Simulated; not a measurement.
# Ag4Y2, PBE: a self-consistent calculation at fixed positions

Program: an electronic-structure code (development build), plane waves with its own PAW datasets. The cell is a known structure type with other elements put in, at an estimated volume. It was generated, and needn't be a real material.

## Input

Lengths are in Å, energies in eV and positions fractional. Keys for the starting density, mixing and convergence are left out.

```yaml
crystal:
  lattice:
    - [0.0, 4.092953, 4.092953]
    - [4.092953, 0.0, 4.092953]
    - [4.092953, 4.092953, 0.0]
  atoms:
    - { symbol: Ag, position: [0.625, 0.625, 0.625] }
    - { symbol: Ag, position: [0.125, 0.625, 0.625] }
    - { symbol: Ag, position: [0.625, 0.625, 0.125] }
    - { symbol: Ag, position: [0.625, 0.125, 0.625] }
    - { symbol: "Y", position: [0.0, 0.0, 0.0] }
    - { symbol: "Y", position: [0.25, 0.25, 0.25] }
kpoints:
  mp_grid: { grid: [4, 4, 4], shift: [0.0, 0.0, 0.0] }
magnetization:
  spin_polarized: false
scf:
  occupations: { method: fermi_dirac }
  lower_state_search: "off"
hamiltonian:
  pseudopotentials: { kind: paw }
  xc: pbe
basis:
  ecutwfc: 420
```

## Result

- Free energy: -38060.7484 eV per cell, -6343.4581 eV per atom (its zero depends on the PAW datasets)
- Energy extrapolated to zero smearing: -38060.6659 eV per cell
- Valence electrons: 98
- k-points at the start of the run: 8
- Spin: not polarised

Electrons near each atom are the smooth valence density's integral over a sphere (radii in Å: Ag 1.40, Y 1.40). The spheres may overlap, only waves up to 11 Å⁻¹ are summed, and the values aren't ionic charges.

| Atom | Electrons |
|---|---|
| Ag 1 | 18.06 |
| Ag 2 | 18.06 |
| Ag 3 | 18.06 |
| Ag 4 | 18.06 |
| Y 5 | 8.72 |
| Y 6 | 8.72 |

Long-wave Fourier components of the smooth valence density, as the integral over the cell of the density times exp(-iG·r), in electrons:

| h k l | d, Å | Re | Im |
|---|---|---|---|
| 0 0 1 | 4.726 | -14.9 | 14.9 |
| 0 1 0 | 4.726 | -14.9 | 14.9 |
| 1 0 0 | 4.726 | -14.9 | 14.9 |
| 1 1 1 | 4.726 | -14.9 | -14.9 |
| 0 1 -1 | 2.894 | 9.87 | 0.00 |
| 1 0 -1 | 2.894 | 9.87 | 0.00 |
| 1 1 2 | 2.894 | 9.87 | 0.00 |
| 1 2 1 | 2.894 | 9.87 | 0.00 |
| 1 -1 0 | 2.894 | 9.87 | 0.00 |
| 2 1 1 | 2.894 | 9.87 | 0.00 |
| 0 1 2 | 2.468 | 19.2 | 19.2 |
| 0 2 1 | 2.468 | 19.2 | 19.2 |
| 1 0 2 | 2.468 | 19.2 | 19.2 |
| 1 1 -1 | 2.468 | 19.2 | -19.2 |

This state isn't known to be the ground state.
